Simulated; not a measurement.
# Os2Si2La, a composed functional: a self-consistent calculation at fixed positions

Program: an electronic-structure code (development build), plane waves with its own PAW datasets. The cell is a slab in vacuum. It was generated, and needn't be a real material.

## Input

Lengths are in Å, energies in eV and positions fractional. Keys for the starting density, mixing and convergence are left out.

```yaml
crystal:
  lattice:
    - [4.354325, 0.0, 0.0]
    - [0.028592, 4.084872, 0.0]
    - [0.0, 0.0, 20.72951686]
  atoms:
    - { symbol: Os, position: [0.070587, 0.537959, 0.53046926] }
    - { symbol: Os, position: [0.564249, 0.024676, 0.53142783] }
    - { symbol: Si, position: [0.575032, 0.527509, 0.46858696] }
    - { symbol: Si, position: [0.08053, 0.004597, 0.58995668] }
    - { symbol: La, position: [0.06005, 0.05367, 0.41004332] }
kpoints:
  mp_grid: { grid: [4, 5, 1], shift: [0.0, 0.0, 0.0] }
magnetization:
  spin_polarized: false
scf:
  occupations: { method: gaussian, width: 0.0123 }
  lower_state_search: "off"
hamiltonian:
  pseudopotentials: { kind: paw }
  xc: { exchange: r2scan, correlation: pbe }
efield:
  axis: 3
  dipole_correction: true
basis:
  ecutwfc: 500
```

## Result

- Free energy: -30332.7382 eV per cell, -6066.5476 eV per atom (its zero depends on the PAW datasets)
- Energy extrapolated to zero smearing: -30332.7376 eV per cell
- Valence electrons: 51
- k-points at the start of the run: 11
- Spin: not polarised

Electrons near each atom are the smooth valence density's integral over a sphere (radii in Å: Os 1.40, Si 1.40, La 1.40). The spheres may overlap, only waves up to 11 Å⁻¹ are summed, and the values aren't ionic charges.

| Atom | Electrons |
|---|---|
| Os 1 | 14.95 |
| Os 2 | 14.89 |
| Si 3 | 3.78 |
| Si 4 | 3.69 |
| La 5 | 8.16 |

Long-wave Fourier components of the smooth valence density, as its integral over the cell times exp(-iG·r), in electrons:

| h k l | d, Å | Re | Im |
|---|---|---|---|
| 0 0 1 | 20.730 | -47.2 | 1.75 |
| 0 0 2 | 10.365 | 37.3 | -4.45 |
| 0 0 3 | 6.910 | -25.2 | 8.27 |
| 0 0 4 | 5.182 | 14.2 | -12.5 |
| 1 0 0 | 4.354 | 5.46 | -2.73 |
| 1 0 1 | 4.261 | -4.70 | 0.49 |
| 1 0 -1 | 4.261 | -3.92 | 3.98 |
| 0 0 5 | 4.146 | -6.64 | 16.2 |
| 0 1 0 | 4.085 | 5.56 | -0.67 |
| 1 0 2 | 4.014 | 2.03 | 1.85 |
| 1 0 -2 | 4.014 | 0.83 | -3.78 |
| 0 1 1 | 4.008 | -5.51 | -0.96 |
| 0 1 -1 | 4.008 | -3.34 | 1.74 |
| 0 1 2 | 3.800 | 3.36 | 2.48 |

This state isn't known to be the ground state.
